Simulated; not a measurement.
# Na2Pd2O4, LDA: a self-consistent calculation at fixed positions

Program: an electronic-structure code (development build), plane waves with its own PAW datasets. The cell is a known structure type with other elements put in, then strained and with its atoms displaced. It was generated, and needn't be a real material.

## Input

Lengths are in Å, energies in eV and positions fractional. Keys for the starting density, mixing and convergence are left out.

```yaml
crystal:
  lattice:
    - [3.746032, -0.004785, -0.008549]
    - [1.880001, -5.482786, -0.005965]
    - [0.012476, -0.00169, -5.480478]
  atoms:
    - { symbol: Na, position: [0.321118, 0.372264, 0.749017] }
    - { symbol: Na, position: [0.695881, 0.624832, 0.243214] }
    - { symbol: Pd, position: [0.991507, 0.025976, 0.748427], spin: 1, spin_axis: [-0.65057, -0.68724, -0.32321] }
    - { symbol: Pd, position: [0.016876, 0.957739, 0.243872], spin: 1, spin_axis: [0.20457, 0.7599, 0.61701] }
    - { symbol: O, position: [0.121229, 0.75418, 0.001849] }
    - { symbol: O, position: [0.878894, 0.228871, 0.499196] }
    - { symbol: O, position: [0.878179, 0.23749, 0.000234] }
    - { symbol: O, position: [0.117929, 0.761145, 0.497048] }
kpoints:
  mp_grid: { grid: [5, 4, 4], shift: [0.0, 0.5, 0.5] }
magnetization:
  noncollinear: true
  spin_orbit: false
scf:
  occupations: { method: fermi_dirac }
hamiltonian:
  pseudopotentials: { kind: paw }
  xc: lda
basis:
  ecutwfc: 420
```

## Result

- Free energy: -18837.6915 eV per cell, -2354.7114 eV per atom (its zero depends on the PAW datasets)
- Energy extrapolated to zero smearing: -18837.5605 eV per cell
- Valence electrons: 78
- k-points at the start of the run: 40
- Spin: spinor wavefunctions, with every site's spin moment under 0.01 μB

Electrons near each atom are the smooth valence density's integral over a sphere (radii in Å: Na 1.40, Pd 1.40, O 0.95). The spheres may overlap, only waves up to 11 Å⁻¹ are summed, and the values aren't ionic charges.

| Atom | Electrons |
|---|---|
| Na 1 | 8.43 |
| Na 2 | 8.46 |
| Pd 3 | 18.43 |
| Pd 4 | 18.60 |
| O 5 | 5.75 |
| O 6 | 5.71 |
| O 7 | 5.68 |
| O 8 | 5.73 |

Long-wave Fourier components of the smooth valence density, as its integral over the cell times exp(-iG·r), in electrons:

| h k l | d, Å | Re | Im |
|---|---|---|---|
| 0 0 1 | 5.480 | 0.74 | -0.18 |
| 0 1 0 | 5.480 | 20.7 | 1.47 |
| 0 1 1 | 3.876 | 15.9 | 0.77 |
| 0 1 -1 | 3.874 | -16.6 | 0.00 |
| 1 1 0 | 3.547 | 34.2 | 1.38 |
| 1 0 0 | 3.542 | 34.1 | -0.29 |
| 1 1 1 | 2.984 | -9.09 | 0.21 |
| 1 0 1 | 2.980 | 10.5 | -0.51 |
| 1 1 -1 | 2.972 | 9.08 | -0.82 |
| 1 0 -1 | 2.969 | -10.2 | 0.91 |
| 0 0 2 | 2.740 | -17.5 | -1.58 |
| 0 2 0 | 2.740 | 2.66 | 1.04 |
| 1 2 0 | 2.619 | 20.8 | 0.42 |
| 1 -1 0 | 2.612 | 20.8 | -2.01 |

This state isn't known to be the ground state.
